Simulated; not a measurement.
# Zn2Co4O8, PBE +U: a self-consistent calculation at fixed positions

Program: an electronic-structure code (development build), plane waves with its own PAW datasets. The cell is a known structure type with other elements put in, at an estimated volume. It was generated, and needn't be a real material.

## Input

Lengths are in Å, energies in eV and positions fractional. Keys for the starting density, mixing and convergence are left out.

```yaml
crystal:
  lattice:
    - [0.0, 3.9691625, 3.9691625]
    - [3.9691625, 0.0, 3.9691625]
    - [3.9691625, 3.9691625, 0.0]
  atoms:
    - { symbol: Zn, position: [0.125, 0.125, 0.125] }
    - { symbol: Zn, position: [0.875, 0.875, 0.875] }
    - { symbol: Co, position: [0.5, 0.5, 0.5] }
    - { symbol: Co, position: [0.0, 0.5, 0.5] }
    - { symbol: Co, position: [0.5, 0.5, 0.0] }
    - { symbol: Co, position: [0.5, 0.0, 0.5] }
    - { symbol: O, position: [0.26409, 0.26409, 0.26409] }
    - { symbol: O, position: [0.29227, 0.73591, 0.73591] }
    - { symbol: O, position: [0.26409, 0.26409, 0.70773] }
    - { symbol: O, position: [0.73591, 0.29227, 0.73591] }
    - { symbol: O, position: [0.70773, 0.26409, 0.26409] }
    - { symbol: O, position: [0.73591, 0.73591, 0.73591] }
    - { symbol: O, position: [0.26409, 0.70773, 0.26409] }
    - { symbol: O, position: [0.73591, 0.73591, 0.29227] }
kpoints:
  mp_grid: { grid: [4, 4, 4], shift: [0.0, 0.0, 0.0] }
magnetization:
  spin_polarized: true
scf:
  occupations: { method: fermi_dirac }
hamiltonian:
  pseudopotentials: { kind: paw }
  xc: pbe
  hubbard:
    projectors: all-electron-ortho-atomic
    sites:
      - { species: Co, l: d, u_eff: 6.59 }
      - { species: O, l: p, u_eff: 2.31 }
basis:
  ecutwfc: 420
```

## Result

- Free energy: -31658.9883 eV per cell, -2261.3563 eV per atom (its zero depends on the PAW datasets)
- Energy extrapolated to zero smearing: -31658.9883 eV per cell
- Valence electrons: 140
- k-points at the start of the run: 8
- Spin: collinear, with every site's spin moment under 0.01 μB

Electrons near each atom are the smooth valence density's integral over a sphere (radii in Å: Zn 1.40, Co 1.39, O 0.95). The spheres may overlap, only waves up to 11 Å⁻¹ are summed, and the values aren't ionic charges.

| Atom | Electrons |
|---|---|
| Zn 1 | 12.15 |
| Zn 2 | 12.15 |
| Co 3 | 18.22 |
| Co 4 | 18.22 |
| Co 5 | 18.22 |
| Co 6 | 18.22 |
| O 7 | 5.85 |
| O 8 | 5.85 |
| O 9 | 5.85 |
| O 10 | 5.85 |
| O 11 | 5.85 |
| O 12 | 5.85 |
| O 13 | 5.85 |
| O 14 | 5.85 |

Long-wave Fourier components of the smooth valence density, as its integral over the cell times exp(-iG·r), in electrons:

| h k l | d, Å | Re | Im |
|---|---|---|---|
| 0 0 1 | 4.583 | -20.6 | 0.00 |
| 0 1 0 | 4.583 | -20.6 | 0.00 |
| 1 0 0 | 4.583 | -20.6 | 0.00 |
| 1 1 1 | 4.583 | 20.6 | 0.00 |
| 0 1 -1 | 2.807 | 17.2 | 0.00 |
| 1 0 -1 | 2.807 | 17.2 | 0.00 |
| 1 1 2 | 2.807 | -17.2 | 0.00 |
| 1 2 1 | 2.807 | -17.2 | 0.00 |
| 1 -1 0 | 2.807 | 17.2 | 0.00 |
| 2 1 1 | 2.807 | -17.2 | 0.00 |
| 0 1 2 | 2.393 | -30.9 | 0.00 |
| 0 2 1 | 2.393 | -30.9 | 0.00 |
| 1 0 2 | 2.393 | -30.9 | 0.00 |
| 1 1 -1 | 2.393 | 30.9 | 0.00 |

This state isn't known to be the ground state.
